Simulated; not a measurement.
# Nb4Hf6Ga6, PBE: a self-consistent calculation at fixed positions

Program: an electronic-structure code (development build), plane waves with its own PAW datasets. The cell is a slab in vacuum. It was generated, and needn't be a real material.

## Input

Lengths are in Å, energies in eV and positions fractional. Keys for the starting density, mixing and convergence are left out.

```yaml
crystal:
  lattice:
    - [8.022784, 0.0, 0.0]
    - [4.191906, 6.948643, 0.0]
    - [0.0, 0.0, 13.447012]
  atoms:
    - { symbol: Nb, position: [0.323441, 0.355219, 0.148207] }
    - { symbol: Nb, position: [0.693486, 0.652237, 0.372586] }
    - { symbol: Nb, position: [0.675723, 0.657044, 0.161039] }
    - { symbol: Nb, position: [0.338006, 0.345107, 0.36549] }
    - { symbol: Hf, position: [0.257226, 0.753539, 0.261975] }
    - { symbol: Hf, position: [0.241537, 0.013616, 0.059999] }
    - { symbol: Hf, position: [0.011823, 0.226339, 0.264063] }
    - { symbol: Hf, position: [0.756217, 0.250572, 0.044069] }
    - { symbol: Hf, position: [0.772242, 0.005928, 0.2666] }
    - { symbol: Hf, position: [0.996615, 0.763179, 0.05454] }
    - { symbol: Ga, position: [0.61754, 0.405631, 0.256595] }
    - { symbol: Ga, position: [0.606085, 0.005844, 0.044558] }
    - { symbol: Ga, position: [0.989818, 0.618464, 0.271133] }
    - { symbol: Ga, position: [0.39111, 0.600604, 0.048345] }
    - { symbol: Ga, position: [0.391724, 0.016411, 0.266424] }
    - { symbol: Ga, position: [0.001886, 0.390243, 0.052316] }
kpoints:
  mp_grid: { grid: [3, 3, 1], shift: [0.5, 0.0, 0.0] }
magnetization:
  spin_polarized: false
scf:
  occupations: { method: fermi_dirac }
  lower_state_search: "off"
hamiltonian:
  pseudopotentials: { kind: paw }
  xc: pbe
basis:
  ecutwfc: 420
```

## Result

- Free energy: -135225.9404 eV per cell, -8451.6213 eV per atom (its zero depends on the PAW datasets)
- Energy extrapolated to zero smearing: -135225.5899 eV per cell
- Valence electrons: 286
- k-points at the start of the run: 5
- Spin: not polarised

Electrons near each atom are the smooth valence density's integral over a sphere (radii in Å: Nb 1.40, Hf 1.40, Ga 1.40). The spheres may overlap, only waves up to 11 Å⁻¹ are summed, and the values aren't ionic charges.

| Atom | Electrons |
|---|---|
| Nb 1 | 11.12 |
| Nb 2 | 11.13 |
| Nb 3 | 11.15 |
| Nb 4 | 11.07 |
| Hf 5 | 23.75 |
| Hf 6 | 23.77 |
| Hf 7 | 23.84 |
| Hf 8 | 23.74 |
| Hf 9 | 23.74 |
| Hf 10 | 23.77 |
| Ga 11 | 12.30 |
| Ga 12 | 12.08 |
| Ga 13 | 12.28 |
| Ga 14 | 12.16 |
| Ga 15 | 12.19 |
| Ga 16 | 12.21 |

Long-wave Fourier components of the smooth valence density, as its integral over the cell times exp(-iG·r), in electrons:

| h k l | d, Å | Re | Im |
|---|---|---|---|
| 0 0 1 | 13.447 | 95.2 | -189 |
| 1 1 0 | 7.026 | 18.6 | -1.50 |
| 0 1 0 | 6.949 | 13.6 | -3.15 |
| 1 0 0 | 6.870 | 19.0 | 0.43 |
| 0 0 2 | 6.723 | -30.2 | -43.5 |
| 1 1 1 | 6.227 | 14.7 | -9.88 |
| 1 1 -1 | 6.227 | 20.6 | 10.4 |
| 0 1 1 | 6.173 | 15.7 | -11.4 |
| 0 1 -1 | 6.173 | 15.3 | 3.27 |
| 1 0 1 | 6.117 | 13.5 | -11.9 |
| 1 0 -1 | 6.117 | 17.7 | 10.2 |
| 1 1 2 | 4.858 | -4.62 | -4.29 |
| 1 1 -2 | 4.858 | 0.52 | 12.8 |
| 0 1 2 | 4.832 | -1.51 | -11.4 |

This state isn't known to be the ground state.
